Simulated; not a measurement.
# La2Ni2As2O2, r2SCAN with spin-orbit coupling: a self-consistent calculation at fixed positions

Program: an electronic-structure code (development build), plane waves with its own PAW datasets. The cell is a known structure type with other elements put in, at an estimated volume. It was generated, and needn't be a real material.

## Input

Lengths are in Å, energies in eV and positions fractional. Keys for the starting density, mixing and convergence are left out.

```yaml
crystal:
  lattice:
    - [4.006575, 0.0, 0.0]
    - [0.0, 4.006575, 0.0]
    - [0.0, 0.0, 8.909306]
  atoms:
    - { symbol: La, position: [0.25, 0.25, 0.1365] }
    - { symbol: La, position: [0.75, 0.75, 0.8635] }
    - { symbol: Ni, position: [0.75, 0.25, 0.5], spin: 2, spin_axis: [0.0, 0.0, 1.0] }
    - { symbol: Ni, position: [0.25, 0.75, 0.5], spin: 2, spin_axis: [0.0, 0.0, 1.0] }
    - { symbol: As, position: [0.25, 0.25, 0.6625] }
    - { symbol: As, position: [0.75, 0.75, 0.3375] }
    - { symbol: O, position: [0.75, 0.25, 0.0] }
    - { symbol: O, position: [0.25, 0.75, 0.0] }
kpoints:
  mp_grid: { grid: [5, 5, 2], shift: [0.0, 0.0, 0.5] }
magnetization:
  noncollinear: true
  spin_orbit: true
scf:
  occupations: { method: fermi_dirac, width: 0.0117 }
hamiltonian:
  pseudopotentials: { kind: paw_fr }
  xc: r2scan
basis:
  ecutwfc: 500
```

## Result

- Free energy: -35059.5993 eV per cell, -4382.4499 eV per atom (its zero depends on the PAW datasets)
- Energy extrapolated to zero smearing: -35059.5979 eV per cell
- Valence electrons: 100
- k-points at the start of the run: 6
- Spin: spinor wavefunctions
- Total spin moment of the cell: about (0.0, 0.0, 2.1) μB

Electrons near each atom are the smooth valence density's integral over a sphere (radii in Å: La 1.40, Ni 1.38, As 1.40, O 0.95). The spheres may overlap, only waves up to 11 Å⁻¹ are summed, and the values aren't ionic charges. The spin moments are the program's own, under a smooth weight round each atom that overlaps its neighbours', so an atom can show some of a neighbour's spin and they needn't add up to the total.

| Atom | Electrons | Spin moment (x, y, z), μB |
|---|---|---|
| La 1 | 8.32 | 0.00, 0.00, 0.02 |
| La 2 | 8.32 | 0.00, 0.00, 0.02 |
| Ni 3 | 17.50 | 0.00, 0.00, 0.77 |
| Ni 4 | 17.50 | 0.00, 0.00, 0.77 |
| As 5 | 14.20 | 0.00, 0.00, 0.12 |
| As 6 | 14.20 | 0.00, 0.00, 0.12 |
| O 7 | 5.79 | 0.00, 0.00, 0.01 |
| O 8 | 5.79 | 0.00, 0.00, 0.01 |

Long-wave Fourier components of the smooth valence density, as its integral over the cell times exp(-iG·r), in electrons:

| h k l | d, Å | Re | Im |
|---|---|---|---|
| 0 0 1 | 8.909 | -25.3 | 0.00 |
| 0 0 2 | 4.455 | 29.1 | 0.00 |
| 0 1 1 | 3.654 | 11.2 | 0.00 |
| 0 1 -1 | 3.654 | -11.2 | 0.00 |
| 1 0 1 | 3.654 | 11.2 | 0.00 |
| 1 0 -1 | 3.654 | -11.2 | 0.00 |
| 0 1 2 | 2.979 | -25.7 | 0.00 |
| 0 1 -2 | 2.979 | 25.7 | 0.00 |
| 1 0 2 | 2.979 | -25.7 | 0.00 |
| 1 0 -2 | 2.979 | 25.7 | 0.00 |
| 0 0 3 | 2.970 | -4.59 | 0.00 |
| 1 1 0 | 2.833 | 8.60 | 0.00 |
| 1 -1 0 | 2.833 | -8.60 | 0.00 |
| 1 1 1 | 2.700 | -11.8 | 0.00 |

This state isn't known to be the ground state.
